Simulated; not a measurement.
# O8Cu2Re2, r2SCAN: a self-consistent calculation at fixed positions

Program: an electronic-structure code (development build), plane waves with its own PAW datasets. The cell is a known structure type with other elements put in, then strained and with its atoms displaced. It was generated, and needn't be a real material.

## Input

Lengths are in Å, energies in eV and positions fractional. Keys for the starting density, mixing and convergence are left out.

```yaml
crystal:
  lattice:
    - [4.837008, 2.878231, 0.076268]
    - [4.893957, -2.971677, 0.028296]
    - [0.115159, -0.040413, -4.55157]
  atoms:
    - { symbol: O, position: [0.118685, 0.125934, 0.208071] }
    - { symbol: O, position: [0.876447, 0.867211, 0.787922] }
    - { symbol: Cu, position: [0.254659, 0.25543, 0.490955] }
    - { symbol: Cu, position: [0.742268, 0.748757, 0.49655] }
    - { symbol: O, position: [0.376736, 0.916505, 0.701259] }
    - { symbol: O, position: [0.08594, 0.617089, 0.291724] }
    - { symbol: O, position: [0.618251, 0.083514, 0.292636] }
    - { symbol: O, position: [0.926811, 0.370221, 0.705638] }
    - { symbol: O, position: [0.401315, 0.418772, 0.747679] }
    - { symbol: O, position: [0.58525, 0.592774, 0.249484] }
    - { symbol: Re, position: [0.777259, 0.223926, 0.999163] }
    - { symbol: Re, position: [0.222827, 0.773128, 0.004386] }
kpoints:
  mp_grid: { grid: [4, 4, 4], shift: [0.5, 0.0, 0.0] }
magnetization:
  spin_polarized: false
scf:
  occupations: { method: gaussian, width: 0.0386 }
  lower_state_search: "off"
hamiltonian:
  pseudopotentials: { kind: paw }
  xc: r2scan
basis:
  ecutwfc: 500
```

## Result

- Free energy: -39564.6961 eV per cell, -3297.0580 eV per atom (its zero depends on the PAW datasets)
- Energy extrapolated to zero smearing: -39564.6938 eV per cell
- Valence electrons: 116
- k-points at the start of the run: 32
- Spin: not polarised

Electrons near each atom are the smooth valence density's integral over a sphere (radii in Å: O 0.95, Cu 1.40, Re 1.40). The spheres may overlap, only waves up to 11 Å⁻¹ are summed, and the values aren't ionic charges.

| Atom | Electrons |
|---|---|
| O 1 | 5.75 |
| O 2 | 5.72 |
| Cu 3 | 19.53 |
| Cu 4 | 19.48 |
| O 5 | 5.66 |
| O 6 | 5.69 |
| O 7 | 5.68 |
| O 8 | 5.67 |
| O 9 | 5.62 |
| O 10 | 5.64 |
| Re 11 | 13.84 |
| Re 12 | 13.89 |

Long-wave Fourier components of the smooth valence density, as its integral over the cell times exp(-iG·r), in electrons:

| h k l | d, Å | Re | Im |
|---|---|---|---|
| 0 1 0 | 5.055 | 2.70 | 0.24 |
| 1 0 0 | 4.971 | 2.98 | -0.78 |
| 1 1 0 | 4.865 | -12.3 | 0.30 |
| 0 0 1 | 4.552 | -14.3 | -1.56 |
| 0 1 1 | 3.421 | 4.55 | -0.05 |
| 1 0 -1 | 3.369 | 5.81 | -0.25 |
| 1 1 1 | 3.348 | 48.8 | 0.87 |
| 0 1 -1 | 3.346 | 4.70 | 0.09 |
| 1 0 1 | 3.345 | 5.69 | 0.63 |
| 1 1 -1 | 3.300 | 48.7 | -0.62 |
| 1 -1 0 | 2.924 | 14.4 | 1.96 |
| 1 2 0 | 2.859 | -2.91 | -0.52 |
| 2 1 0 | 2.814 | -1.27 | -0.40 |
| 0 2 0 | 2.527 | -31.6 | 0.19 |

This state isn't known to be the ground state.
